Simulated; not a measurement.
# La4S4O4, a composed functional: a self-consistent calculation at fixed positions

Program: an electronic-structure code (development build), plane waves with its own PAW datasets. The cell matches entry 1000280 of the Crystallography Open Database, at 1.030 times its volume per atom.

## Input

Lengths are in Å, energies in eV and positions fractional. Keys for the starting density, mixing and convergence are left out.

```yaml
crystal:
  lattice:
    - [6.67383676, 3.00133272, 0.0]
    - [6.67383676, -3.00133272, 0.0]
    - [0.0, 0.0, -5.99761524]
  atoms:
    - { symbol: La, position: [0.3392, 0.3392, 0.0] }
    - { symbol: La, position: [0.1608, 0.1608, 0.5] }
    - { symbol: La, position: [0.6608, 0.6608, 0.0] }
    - { symbol: La, position: [0.8392, 0.8392, 0.5] }
    - { symbol: S, position: [0.375, 0.625, 0.6253] }
    - { symbol: S, position: [0.125, 0.875, 0.1253] }
    - { symbol: S, position: [0.625, 0.375, 0.3747] }
    - { symbol: S, position: [0.875, 0.125, 0.8747] }
    - { symbol: O, position: [0.4946, 0.0054, 0.75] }
    - { symbol: O, position: [0.0054, 0.4946, 0.25] }
    - { symbol: O, position: [0.5054, 0.9946, 0.25] }
    - { symbol: O, position: [0.9946, 0.5054, 0.75] }
kpoints:
  mp_grid: { grid: [4, 4, 3], shift: [0.0, 0.0, 0.5] }
magnetization:
  spin_polarized: false
scf:
  occupations: { method: gaussian, width: 0.1255 }
  lower_state_search: "off"
hamiltonian:
  pseudopotentials: { kind: paw }
  xc: { exchange: pbe, correlation: lyp }
basis:
  ecutwfc: 420
```

## Result

- Free energy: -30886.4148 eV per cell, -2573.8679 eV per atom (its zero depends on the PAW datasets)
- Energy extrapolated to zero smearing: -30886.4148 eV per cell
- Valence electrons: 92
- k-points at the start of the run: 14
- Spin: not polarised

Electrons near each atom are the smooth valence density's integral over a sphere (radii in Å: La 1.40, S 1.32, O 0.95). The spheres may overlap, only waves up to 11 Å⁻¹ are summed, and the values aren't ionic charges.

| Atom | Electrons |
|---|---|
| La 1 | 8.21 |
| La 2 | 8.21 |
| La 3 | 8.21 |
| La 4 | 8.21 |
| S 5 | 5.41 |
| S 6 | 5.41 |
| S 7 | 5.41 |
| S 8 | 5.41 |
| O 9 | 5.69 |
| O 10 | 5.69 |
| O 11 | 5.69 |
| O 12 | 5.69 |

Long-wave Fourier components of the smooth valence density, as its integral over the cell times exp(-iG·r), in electrons:

| h k l | d, Å | Re | Im |
|---|---|---|---|
| 1 1 0 | 6.674 | -17.6 | 0.00 |
| 0 1 1 | 4.043 | -5.23 | 0.00 |
| 0 1 -1 | 4.043 | -5.23 | 0.00 |
| 1 0 1 | 4.043 | -5.23 | 0.00 |
| 1 0 -1 | 4.043 | -5.23 | 0.00 |
| 2 2 0 | 3.337 | 19.9 | 0.00 |
| 2 1 1 | 3.071 | 22.1 | 0.00 |
| 2 1 -1 | 3.071 | 22.1 | 0.00 |
| 1 2 1 | 3.071 | 22.1 | 0.00 |
| 1 2 -1 | 3.071 | 22.1 | 0.00 |
| 1 -1 0 | 3.001 | -2.31 | 0.00 |
| 0 0 2 | 2.999 | -2.41 | 0.00 |
| 0 2 0 | 2.737 | 11.1 | 0.00 |
| 2 0 0 | 2.737 | 11.1 | 0.00 |

This state isn't known to be the ground state.
